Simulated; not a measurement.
# Nd8Ge3In, LDA: a self-consistent calculation at fixed positions

Program: an electronic-structure code (development build), plane waves with its own PAW datasets. The cell is a crystal's, with a point defect. It was generated, and needn't be a real material.

## Input

Lengths are in Å, energies in eV and positions fractional. Keys for the starting density, mixing and convergence are left out.

```yaml
crystal:
  lattice:
    - [7.846749, -0.078101, 0.070073]
    - [-0.05039, 4.848734, 0.028768]
    - [0.083848, 0.053354, 9.808344]
  atoms:
    - { symbol: Nd, position: [0.98759, 0.209443, 0.711095] }
    - { symbol: Nd, position: [0.476216, 0.762909, 0.187164] }
    - { symbol: Nd, position: [0.526792, 0.263572, 0.828522] }
    - { symbol: Nd, position: [0.994162, 0.744514, 0.310212] }
    - { symbol: Ge, position: [0.236554, 0.241552, 0.407822] }
    - { symbol: Ge, position: [0.255619, 0.735649, 0.909664] }
    - { symbol: In, position: [0.74624, 0.217745, 0.101132] }
    - { symbol: Ge, position: [0.770252, 0.762385, 0.592348] }
    - { symbol: Nd, position: [0.15847, 0.228159, 0.085472] }
    - { symbol: Nd, position: [0.344821, 0.792965, 0.589851] }
    - { symbol: Nd, position: [0.642475, 0.212196, 0.419286] }
    - { symbol: Nd, position: [0.87369, 0.733548, 0.910271] }
kpoints:
  mp_grid: { grid: [3, 4, 2], shift: [0.0, 0.0, 0.0] }
magnetization:
  spin_polarized: false
scf:
  occupations: { method: fermi_dirac, width: 0.0445 }
  lower_state_search: "off"
hamiltonian:
  pseudopotentials: { kind: paw }
  xc: lda
basis:
  ecutwfc: 420
```

## Result

- Free energy: -75246.1842 eV per cell, -6270.5153 eV per atom (its zero depends on the PAW datasets)
- Energy extrapolated to zero smearing: -75245.4707 eV per cell
- Valence electrons: 167
- k-points at the start of the run: 14
- Spin: not polarised

Electrons near each atom are the smooth valence density's integral over a sphere (radii in Å: Nd 1.40, Ge 1.40, In 1.40). The spheres may overlap, only waves up to 11 Å⁻¹ are summed, and the values aren't ionic charges.

| Atom | Electrons |
|---|---|
| Nd 1 | 11.55 |
| Nd 2 | 11.51 |
| Nd 3 | 11.48 |
| Nd 4 | 11.50 |
| Ge 5 | 12.85 |
| Ge 6 | 12.90 |
| In 7 | 11.62 |
| Ge 8 | 12.86 |
| Nd 9 | 11.58 |
| Nd 10 | 11.52 |
| Nd 11 | 11.54 |
| Nd 12 | 11.61 |

Long-wave Fourier components of the smooth valence density, as its integral over the cell times exp(-iG·r), in electrons:

| h k l | d, Å | Re | Im |
|---|---|---|---|
| 0 0 1 | 9.807 | 1.73 | 0.87 |
| 1 0 0 | 7.845 | 3.06 | -1.80 |
| 1 0 1 | 6.179 | 0.37 | -0.49 |
| 1 0 -1 | 6.074 | 8.19 | -5.17 |
| 0 0 2 | 4.903 | 7.64 | 4.13 |
| 0 1 0 | 4.848 | 10.3 | 2.02 |
| 0 1 1 | 4.366 | -14.2 | -1.20 |
| 0 1 -1 | 4.326 | 4.39 | 1.42 |
| 1 0 2 | 4.191 | 10.1 | -1.59 |
| 1 -1 0 | 4.162 | -2.03 | -1.52 |
| 1 0 -2 | 4.125 | -15.7 | -4.64 |
| 1 1 0 | 4.087 | 0.94 | 3.75 |
| 2 0 0 | 3.922 | -17.4 | 3.34 |
| 1 -1 -1 | 3.832 | -13.7 | 0.85 |

This state isn't known to be the ground state.
